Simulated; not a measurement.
# Se4CdAg2, PBE: a self-consistent calculation at fixed positions

Program: an electronic-structure code (development build), plane waves with its own PAW datasets. The cell is a known structure type with other elements put in, at an estimated volume. It was generated, and needn't be a real material.

## Input

Lengths are in Å, energies in eV and positions fractional. Keys for the starting density, mixing and convergence are left out.

```yaml
crystal:
  lattice:
    - [0.0, 5.995812, 0.0]
    - [5.995812, 0.0, 0.0]
    - [2.997906, 2.997906, -5.560458]
  atoms:
    - { symbol: Se, position: [0.37, 0.38, 0.74] }
    - { symbol: Se, position: [0.62, 0.11, 0.26] }
    - { symbol: Se, position: [0.89, 0.88, 0.74] }
    - { symbol: Se, position: [0.12, 0.63, 0.26] }
    - { symbol: Cd, position: [0.5, 0.5, 0.0] }
    - { symbol: Ag, position: [0.75, 0.25, 0.5] }
    - { symbol: Ag, position: [0.0, 0.0, 0.0] }
kpoints:
  mp_grid: { grid: [4, 4, 3], shift: [0.5, 0.5, 0.0] }
magnetization:
  spin_polarized: false
scf:
  occupations: { method: fermi_dirac }
  lower_state_search: "off"
hamiltonian:
  pseudopotentials: { kind: paw }
  xc: pbe
basis:
  ecutwfc: 420
```

## Result

- Free energy: -45311.1261 eV per cell, -6473.0180 eV per atom (its zero depends on the PAW datasets)
- Energy extrapolated to zero smearing: -45311.0199 eV per cell
- Valence electrons: 122
- k-points at the start of the run: 24
- Spin: not polarised

Electrons near each atom are the smooth valence density's integral over a sphere (radii in Å: Se 1.40, Cd 1.40, Ag 1.40). The spheres may overlap, only waves up to 11 Å⁻¹ are summed, and the values aren't ionic charges.

| Atom | Electrons |
|---|---|
| Se 1 | 14.92 |
| Se 2 | 14.92 |
| Se 3 | 14.92 |
| Se 4 | 14.92 |
| Cd 5 | 18.82 |
| Ag 6 | 18.14 |
| Ag 7 | 18.13 |

Long-wave Fourier components of the smooth valence density, as its integral over the cell times exp(-iG·r), in electrons:

| h k l | d, Å | Re | Im |
|---|---|---|---|
| 0 0 1 | 5.561 | 13.9 | 0.00 |
| 0 1 0 | 5.278 | 0.34 | -15.1 |
| 0 1 1 | 5.278 | 0.34 | 15.1 |
| 1 0 0 | 5.278 | 0.34 | 15.1 |
| 1 0 1 | 5.278 | 0.34 | -15.1 |
| 1 1 1 | 4.240 | 16.0 | 0.00 |
| 1 -1 0 | 4.240 | 16.0 | 0.00 |
| 1 1 0 | 3.372 | 41.5 | 46.3 |
| 1 1 2 | 3.372 | 41.5 | -46.3 |
| 1 -1 1 | 3.372 | 41.5 | 46.3 |
| 1 -1 -1 | 3.372 | 41.5 | -46.3 |
| 0 1 2 | 3.153 | -1.96 | -13.8 |
| 0 1 -1 | 3.153 | -1.96 | 13.8 |
| 1 0 2 | 3.153 | -1.96 | 13.8 |

This state isn't known to be the ground state.
